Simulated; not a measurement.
# GaCuFe2, r2SCANh: a self-consistent calculation at fixed positions

Program: an electronic-structure code (development build), plane waves with its own PAW datasets. The cell is a known structure type with other elements put in, at an estimated volume. It was generated, and needn't be a real material.

## Input

Lengths are in Å, energies in eV and positions fractional. Keys for the starting density, mixing and convergence are left out.

```yaml
crystal:
  lattice:
    - [0.0, 2.923601, 2.923601]
    - [2.923601, 0.0, 2.923601]
    - [2.923601, 2.923601, 0.0]
  atoms:
    - { symbol: Ga, position: [0.0, 0.0, 0.0] }
    - { symbol: Cu, position: [0.5, 0.5, 0.5], spin: 1.0 }
    - { symbol: Fe, position: [0.25, 0.25, 0.25], spin: -4.0 }
    - { symbol: Fe, position: [0.75, 0.75, 0.75], spin: 4.0 }
kpoints:
  mp_grid: { grid: [3, 3, 3], shift: [0, 0, 0] }
magnetization:
  spin_polarized: true
scf:
  occupations: { method: gaussian, width: 0.0243 }
hamiltonian:
  pseudopotentials: { kind: paw }
  xc: r2scanh
basis:
  ecutwfc: 500
```

## Result

The hybrid ran on the mesh above. Its free energy and density were then corrected to a 5×5×5 mesh, by adding the change that an r2SCAN run showed between the two meshes.

- Free energy: -19389.6487 eV per cell, -4847.4122 eV per atom (its zero depends on the PAW datasets)
- Valence electrons: 64
- Spin: collinear
- Total spin moment of the cell: about 5.6 μB

Electrons near each atom are the smooth valence density's integral over a sphere (radii in Å: Ga 1.40, Cu 1.40, Fe 1.40). The spheres may overlap, only waves up to 11 Å⁻¹ are summed, and the values aren't ionic charges. The spin moments are the program's own, from other spheres that don't overlap.

| Atom | Electrons | Spin moment, μB |
|---|---|---|
| Ga 1 | 12.56 | -0.11 |
| Cu 2 | 19.00 | 0.03 |
| Fe 3 | 15.84 | 3.06 |
| Fe 4 | 15.84 | 3.06 |

Long-wave Fourier components of the smooth valence density, as the integral over the cell of the density times exp(-iG·r), in electrons:

| h k l | d, Å | Re | Im |
|---|---|---|---|
| 0 0 1 | 3.376 | -5.67 | 0.00 |
| 0 1 0 | 3.376 | -5.68 | 0.00 |
| 1 0 0 | 3.376 | -5.68 | 0.00 |
| 1 1 1 | 3.376 | -5.67 | 0.00 |
| 0 1 1 | 2.924 | 0.95 | 0.00 |
| 1 0 1 | 2.924 | 0.95 | 0.00 |
| 1 1 0 | 2.924 | 0.96 | 0.00 |
| 1 2 1 | 2.067 | 36.0 | 0.00 |
| 2 1 1 | 2.067 | 36.0 | 0.00 |
| 0 1 -1 | 2.067 | 36.0 | 0.00 |
| 1 0 -1 | 2.067 | 36.0 | 0.00 |
| 1 1 2 | 2.067 | 36.0 | 0.00 |
| 1 -1 0 | 2.067 | 36.0 | 0.00 |
| 0 1 2 | 1.763 | -3.98 | 0.00 |

This state isn't known to be the ground state. The atoms' spin moments are those before the correction to the finer mesh.
